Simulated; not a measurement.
# Zr4Cr8, r2SCAN: a self-consistent calculation at fixed positions

Program: an electronic-structure code (development build), plane waves with its own PAW datasets. The cell is strained, with displaced atoms. It was generated, and needn't be a real material.

## Input

Lengths are in Å, energies in eV and positions fractional. Keys for the starting density, mixing and convergence are left out.

```yaml
crystal:
  lattice:
    - [-3.812702, 7.281071, 3.241]
    - [3.865035, -0.103383, 3.500099]
    - [3.813788, 3.667146, -0.052135]
  atoms:
    - { symbol: Zr, position: [0.991886, 0.997002, 0.025338] }
    - { symbol: Zr, position: [0.488988, 0.502446, 0.012296] }
    - { symbol: Zr, position: [0.136105, 0.391599, 0.224335] }
    - { symbol: Zr, position: [0.61474, 0.843427, 0.259334] }
    - { symbol: Cr, position: [0.313517, 0.951952, 0.5916] }
    - { symbol: Cr, position: [0.81049, 0.437279, 0.647101] }
    - { symbol: Cr, position: [0.079727, 0.69487, 0.62107] }
    - { symbol: Cr, position: [0.556616, 0.162135, 0.644106] }
    - { symbol: Cr, position: [0.322751, 0.975831, 0.08534] }
    - { symbol: Cr, position: [0.814437, 0.440603, 0.123146] }
    - { symbol: Cr, position: [0.313094, 0.469712, 0.604414] }
    - { symbol: Cr, position: [0.798905, 0.932254, 0.614452] }
kpoints:
  mp_grid: { grid: [3, 4, 4], shift: [0.5, 0.0, 0.5] }
magnetization:
  spin_polarized: false
scf:
  occupations: { method: fermi_dirac }
  lower_state_search: "off"
hamiltonian:
  pseudopotentials: { kind: paw }
  xc: r2scan
basis:
  ecutwfc: 500
```

## Result

- Free energy: -43837.9426 eV per cell, -3653.1619 eV per atom (its zero depends on the PAW datasets)
- Energy extrapolated to zero smearing: -43837.7726 eV per cell
- Valence electrons: 160
- k-points at the start of the run: 24
- Spin: not polarised

Electrons near each atom are the smooth valence density's integral over a sphere (radii in Å: Zr 1.40, Cr 1.40). The spheres may overlap, only waves up to 11 Å⁻¹ are summed, and the values aren't ionic charges.

| Atom | Electrons |
|---|---|
| Zr 1 | 9.98 |
| Zr 2 | 10.12 |
| Zr 3 | 10.02 |
| Zr 4 | 10.07 |
| Cr 5 | 13.71 |
| Cr 6 | 13.48 |
| Cr 7 | 13.62 |
| Cr 8 | 13.63 |
| Cr 9 | 13.65 |
| Cr 10 | 13.47 |
| Cr 11 | 13.63 |
| Cr 12 | 13.49 |

Long-wave Fourier components of the smooth valence density, as the integral over the cell of the density times exp(-iG·r), in electrons:

| h k l | d, Å | Re | Im |
|---|---|---|---|
| 1 0 0 | 8.228 | -3.78 | -2.17 |
| 0 1 1 | 4.548 | -2.10 | -4.03 |
| 1 0 1 | 4.473 | 0.05 | -0.05 |
| 1 -1 0 | 4.324 | -16.1 | -13.4 |
| 0 1 0 | 4.311 | 0.45 | 2.13 |
| 0 0 1 | 4.245 | -14.1 | 14.4 |
| 1 1 1 | 4.156 | -17.1 | -16.4 |
| 2 0 0 | 4.114 | -17.1 | 16.4 |
| 1 -1 -1 | 3.826 | 0.31 | 3.96 |
| 2 0 1 | 3.676 | 6.08 | -0.29 |
| 2 -1 0 | 3.477 | -1.44 | 0.11 |
| 1 1 0 | 3.458 | -3.50 | 0.19 |
| 1 0 -1 | 3.323 | 2.34 | 2.51 |
| 2 1 1 | 3.211 | 6.45 | 4.00 |

This state isn't known to be the ground state. Spin polarisation was switched off, and a magnetic state may lie much lower.
